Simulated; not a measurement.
# Ru8La4, PBE: a self-consistent calculation at fixed positions

Program: an electronic-structure code (development build), plane waves with its own PAW datasets. The cell is strained, with displaced atoms. It was generated, and needn't be a real material.

## Input

Lengths are in Å, energies in eV and positions fractional. Keys for the starting density, mixing and convergence are left out.

```yaml
crystal:
  lattice:
    - [-3.843683, 7.853223, 3.92749]
    - [3.90148, 0.046439, 3.892409]
    - [3.920599, 3.95141, 0.02732]
  atoms:
    - { symbol: Ru, position: [0.312267, 0.951538, 0.636824] }
    - { symbol: Ru, position: [0.832445, 0.426574, 0.618111] }
    - { symbol: Ru, position: [0.059158, 0.70929, 0.607884] }
    - { symbol: Ru, position: [0.546923, 0.147902, 0.648645] }
    - { symbol: Ru, position: [0.316934, 0.876448, 0.139705] }
    - { symbol: Ru, position: [0.787663, 0.400518, 0.163494] }
    - { symbol: Ru, position: [0.298906, 0.438773, 0.647137] }
    - { symbol: Ru, position: [0.795664, 0.934655, 0.621551] }
    - { symbol: La, position: [0.991631, 0.016481, 0.998194] }
    - { symbol: La, position: [0.514951, 0.507399, 0.002312] }
    - { symbol: La, position: [0.121676, 0.354129, 0.234467] }
    - { symbol: La, position: [0.619587, 0.864715, 0.26596] }
kpoints:
  mp_grid: { grid: [2, 4, 4], shift: [0.5, 0.0, 0.0] }
magnetization:
  spin_polarized: false
scf:
  occupations: { method: fermi_dirac }
  lower_state_search: "off"
hamiltonian:
  pseudopotentials: { kind: paw }
  xc: pbe
basis:
  ecutwfc: 420
```

## Result

- Free energy: -72030.3803 eV per cell, -6002.5317 eV per atom (its zero depends on the PAW datasets)
- Energy extrapolated to zero smearing: -72030.1027 eV per cell
- Valence electrons: 172
- k-points at the start of the run: 16
- Spin: not polarised

Electrons near each atom are the smooth valence density's integral over a sphere (radii in Å: Ru 1.40, La 1.40). The spheres may overlap, only waves up to 11 Å⁻¹ are summed, and the values aren't ionic charges.

| Atom | Electrons |
|---|---|
| Ru 1 | 15.13 |
| Ru 2 | 15.09 |
| Ru 3 | 15.08 |
| Ru 4 | 15.22 |
| Ru 5 | 15.16 |
| Ru 6 | 15.15 |
| Ru 7 | 15.11 |
| Ru 8 | 15.17 |
| La 9 | 8.37 |
| La 10 | 8.41 |
| La 11 | 8.37 |
| La 12 | 8.38 |

Long-wave Fourier components of the smooth valence density, as its integral over the cell times exp(-iG·r), in electrons:

| h k l | d, Å | Re | Im |
|---|---|---|---|
| 1 0 0 | 9.005 | -1.63 | 0.38 |
| 1 0 1 | 4.728 | -0.33 | -2.22 |
| 0 1 1 | 4.725 | -1.42 | 3.73 |
| 0 1 0 | 4.677 | 4.13 | 1.36 |
| 1 1 1 | 4.547 | -15.8 | -30.9 |
| 0 0 1 | 4.505 | -23.6 | 21.0 |
| 2 0 0 | 4.503 | -22.1 | 19.5 |
| 1 -1 0 | 4.476 | -27.0 | -13.7 |
| 2 0 1 | 3.927 | -1.68 | -0.83 |
| 1 -1 -1 | 3.896 | 2.11 | 2.06 |
| 1 1 0 | 3.887 | 1.91 | -1.83 |
| 2 1 1 | 3.613 | 0.05 | 6.55 |
| 1 0 -1 | 3.569 | -7.75 | -0.76 |
| 2 -1 0 | 3.563 | 2.49 | -1.00 |

This state isn't known to be the ground state.
